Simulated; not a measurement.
# PrO2, a composed functional: a self-consistent calculation at fixed positions

Program: an electronic-structure code (development build), plane waves with its own PAW datasets. The cell is a slab in vacuum. It was generated, and needn't be a real material.

## Input

Lengths are in Å, energies in eV and positions fractional. Keys for the starting density, mixing and convergence are left out.

```yaml
crystal:
  lattice:
    - [3.823901, 0.0, 0.0]
    - [-1.827629, 3.363714, 0.0]
    - [0.0, 0.0, 18.4804194]
  atoms:
    - { symbol: Pr, position: [0.156146, 0.867738, 0.50525687] }
    - { symbol: O, position: [0.469857, 0.567555, 0.54005373] }
    - { symbol: O, position: [0.832862, 0.122009, 0.45994627] }
kpoints:
  mp_grid: { grid: [5, 5, 1], shift: [0.5, 0.0, 0.0] }
magnetization:
  spin_polarized: false
scf:
  occupations: { method: fermi_dirac, width: 0.0576 }
  lower_state_search: "off"
hamiltonian:
  pseudopotentials: { kind: paw }
  xc: { exchange: { rpw86: 0.71, pbe: 0.29 }, correlation: lda }
efield:
  axis: 3
  dipole_correction: true
basis:
  ecutwfc: 420
```

## Result

- Free energy: -8205.9600 eV per cell, -2735.3200 eV per atom (its zero depends on the PAW datasets)
- Energy extrapolated to zero smearing: -8205.8983 eV per cell
- Valence electrons: 25
- k-points at the start of the run: 13
- Spin: not polarised

Electrons near each atom are the smooth valence density's integral over a sphere (radii in Å: Pr 1.40, O 0.95). The spheres may overlap, only waves up to 11 Å⁻¹ are summed, and the values aren't ionic charges.

| Atom | Electrons |
|---|---|
| Pr 1 | 10.57 |
| O 2 | 5.67 |
| O 3 | 5.64 |

Long-wave Fourier components of the smooth valence density, as its integral over the cell times exp(-iG·r), in electrons:

| h k l | d, Å | Re | Im |
|---|---|---|---|
| 0 0 1 | 18.480 | -24.2 | 0.40 |
| 0 0 2 | 9.240 | 21.9 | -0.74 |
| 0 0 3 | 6.160 | -18.4 | 1.01 |
| 0 0 4 | 4.620 | 14.4 | -1.17 |
| 0 0 5 | 3.696 | -10.2 | 1.23 |
| 0 1 0 | 3.364 | 3.36 | 3.35 |
| 1 0 0 | 3.360 | 1.17 | -2.00 |
| 0 1 1 | 3.309 | -4.84 | -5.18 |
| 0 1 -1 | 3.309 | -1.81 | -1.45 |
| 1 0 1 | 3.306 | 0.26 | 0.34 |
| 1 0 -1 | 3.306 | -2.68 | 3.75 |
| 1 -1 0 | 3.288 | 1.34 | 1.48 |
| 1 -1 1 | 3.237 | -0.58 | -0.05 |
| 1 -1 -1 | 3.237 | -1.91 | -2.50 |

This state isn't known to be the ground state.
